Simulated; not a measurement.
# PSb, r2SCAN: a self-consistent calculation at fixed positions

Program: an electronic-structure code (development build), plane waves with its own PAW datasets. The cell is a known structure type with other elements put in, at an estimated volume. It was generated, and needn't be a real material.

## Input

Lengths are in Å, energies in eV and positions fractional. Keys for the starting density, mixing and convergence are left out.

```yaml
crystal:
  lattice:
    - [0.0, 3.024504, 3.024504]
    - [3.024504, 0.0, 3.024504]
    - [3.024504, 3.024504, 0.0]
  atoms:
    - { symbol: P, position: [0.25, 0.25, 0.25] }
    - { symbol: Sb, position: [0.0, 0.0, 0.0] }
kpoints:
  mp_grid: { grid: [5, 5, 5], shift: [0.0, 0.0, 0.0] }
magnetization:
  spin_polarized: false
scf:
  occupations: { method: fermi_dirac }
  lower_state_search: "off"
hamiltonian:
  pseudopotentials: { kind: paw }
  xc: r2scan
basis:
  ecutwfc: 500
```

## Result

- Free energy: -7257.1681 eV per cell, -3628.5841 eV per atom (its zero depends on the PAW datasets)
- Energy extrapolated to zero smearing: -7257.1475 eV per cell
- Valence electrons: 20
- k-points at the start of the run: 10
- Spin: not polarised

Electrons near each atom are the smooth valence density's integral over a sphere (radii in Å: P 1.39, Sb 1.40). The spheres may overlap, only waves up to 11 Å⁻¹ are summed, and the values aren't ionic charges.

| Atom | Electrons |
|---|---|
| P 1 | 4.47 |
| Sb 2 | 13.08 |

Long-wave Fourier components of the smooth valence density, as its integral over the cell times exp(-iG·r), in electrons:

| h k l | d, Å | Re | Im |
|---|---|---|---|
| 0 1 0 | 3.492 | 9.87 | -2.34 |
| 1 0 0 | 3.492 | 9.87 | -2.34 |
| 0 0 1 | 3.492 | 9.87 | -2.34 |
| 1 1 1 | 3.492 | 9.87 | 2.34 |
| 0 1 1 | 3.025 | 7.13 | 0.00 |
| 1 0 1 | 3.025 | 7.13 | 0.00 |
| 1 1 0 | 3.025 | 7.13 | 0.00 |
| 0 1 -1 | 2.139 | 6.86 | 0.00 |
| 1 0 -1 | 2.139 | 6.86 | 0.00 |
| 1 1 2 | 2.139 | 6.86 | 0.00 |
| 1 2 1 | 2.139 | 6.86 | 0.00 |
| 1 -1 0 | 2.139 | 6.86 | 0.00 |
| 2 1 1 | 2.139 | 6.86 | 0.00 |
| 0 1 2 | 1.824 | 5.20 | 0.04 |

This state isn't known to be the ground state.
